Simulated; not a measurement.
# C8Li8P, a composed functional: a self-consistent calculation at fixed positions

Program: an electronic-structure code (development build), plane waves with its own PAW datasets. The cell is a crystal's, with a point defect. It was generated, and needn't be a real material.

## Input

Lengths are in Å, energies in eV and positions fractional. Keys for the starting density, mixing and convergence are left out.

```yaml
crystal:
  lattice:
    - [-1.919658, 7.575096, 2.79385]
    - [5.685017, -2.57704, 2.882855]
    - [1.934825, 2.588505, -2.952941]
  atoms:
    - { symbol: C, position: [0.040285, 0.009569, 0.085751] }
    - { symbol: C, position: [0.075125, 0.518723, 0.550293] }
    - { symbol: C, position: [0.571221, 0.013029, 0.538144] }
    - { symbol: C, position: [0.582125, 0.49817, 0.06857] }
    - { symbol: C, position: [0.429888, 0.965127, 0.427782] }
    - { symbol: C, position: [0.442011, 0.485925, 0.950773] }
    - { symbol: C, position: [0.915069, 0.97977, 0.95129] }
    - { symbol: C, position: [0.930303, 0.500934, 0.419187] }
    - { symbol: Li, position: [0.396186, 0.128683, 0.964974] }
    - { symbol: Li, position: [0.361033, 0.602848, 0.496925] }
    - { symbol: Li, position: [0.881899, 0.155264, 0.518132] }
    - { symbol: Li, position: [0.872216, 0.620095, 0.011917] }
    - { symbol: Li, position: [0.126331, 0.355947, 0.9732] }
    - { symbol: Li, position: [0.12659, 0.898895, 0.502287] }
    - { symbol: Li, position: [0.623105, 0.373487, 0.439648] }
    - { symbol: Li, position: [0.614955, 0.872412, 0.973291] }
    - { symbol: P, position: [0.196784, 0.234113, 0.408287] }
kpoints:
  mp_grid: { grid: [3, 3, 4], shift: [0.0, 0.5, 0.5] }
magnetization:
  spin_polarized: false
scf:
  occupations: { method: fermi_dirac }
  lower_state_search: "off"
hamiltonian:
  pseudopotentials: { kind: paw }
  xc:
    exchange: { pbe: { weight: 1.0, kappa: 1.201, mu: 0.1613 } }
    correlation: lyp
total_charge: -1
basis:
  ecutwfc: 420
```

## Result

- Free energy: -4358.9512 eV per cell, -256.4089 eV per atom (its zero depends on the PAW datasets)
- Energy extrapolated to zero smearing: -4358.9424 eV per cell
- Valence electrons: 62
- k-points at the start of the run: 18
- Spin: not polarised

Electrons near each atom are the smooth valence density's integral over a sphere (radii in Å: C 1.06, Li 1.40, P 1.39). The spheres may overlap, only waves up to 11 Å⁻¹ are summed, and the values aren't ionic charges.

| Atom | Electrons |
|---|---|
| C 1 | 4.31 |
| C 2 | 3.91 |
| C 3 | 4.20 |
| C 4 | 4.08 |
| C 5 | 4.19 |
| C 6 | 4.02 |
| C 7 | 4.26 |
| C 8 | 3.93 |
| Li 9 | 2.77 |
| Li 10 | 2.89 |
| Li 11 | 2.91 |
| Li 12 | 2.81 |
| Li 13 | 2.92 |
| Li 14 | 2.95 |
| Li 15 | 2.83 |
| Li 16 | 2.70 |
| P 17 | 4.61 |

Long-wave Fourier components of the smooth valence density, as its integral over the cell times exp(-iG·r), in electrons:

| h k l | d, Å | Re | Im |
|---|---|---|---|
| 1 0 0 | 7.521 | 1.33 | -2.77 |
| 0 1 0 | 6.312 | 0.01 | -4.39 |
| 1 -1 0 | 6.088 | 3.84 | 1.00 |
| 0 0 1 | 4.271 | -2.78 | -3.47 |
| 1 1 0 | 4.132 | -2.49 | -0.90 |
| 1 0 1 | 4.021 | -1.81 | 3.54 |
| 2 -1 0 | 3.946 | 3.54 | -1.17 |
| 1 -1 1 | 3.878 | 13.8 | -2.17 |
| 2 0 0 | 3.761 | 12.8 | -1.23 |
| 0 1 -1 | 3.645 | 0.80 | 1.05 |
| 1 0 -1 | 3.468 | -0.88 | 4.00 |
| 0 1 1 | 3.439 | -1.54 | 2.56 |
| 1 -2 0 | 3.400 | -0.91 | 4.29 |
| 2 -1 1 | 3.278 | -1.68 | 1.18 |

This state isn't known to be the ground state.
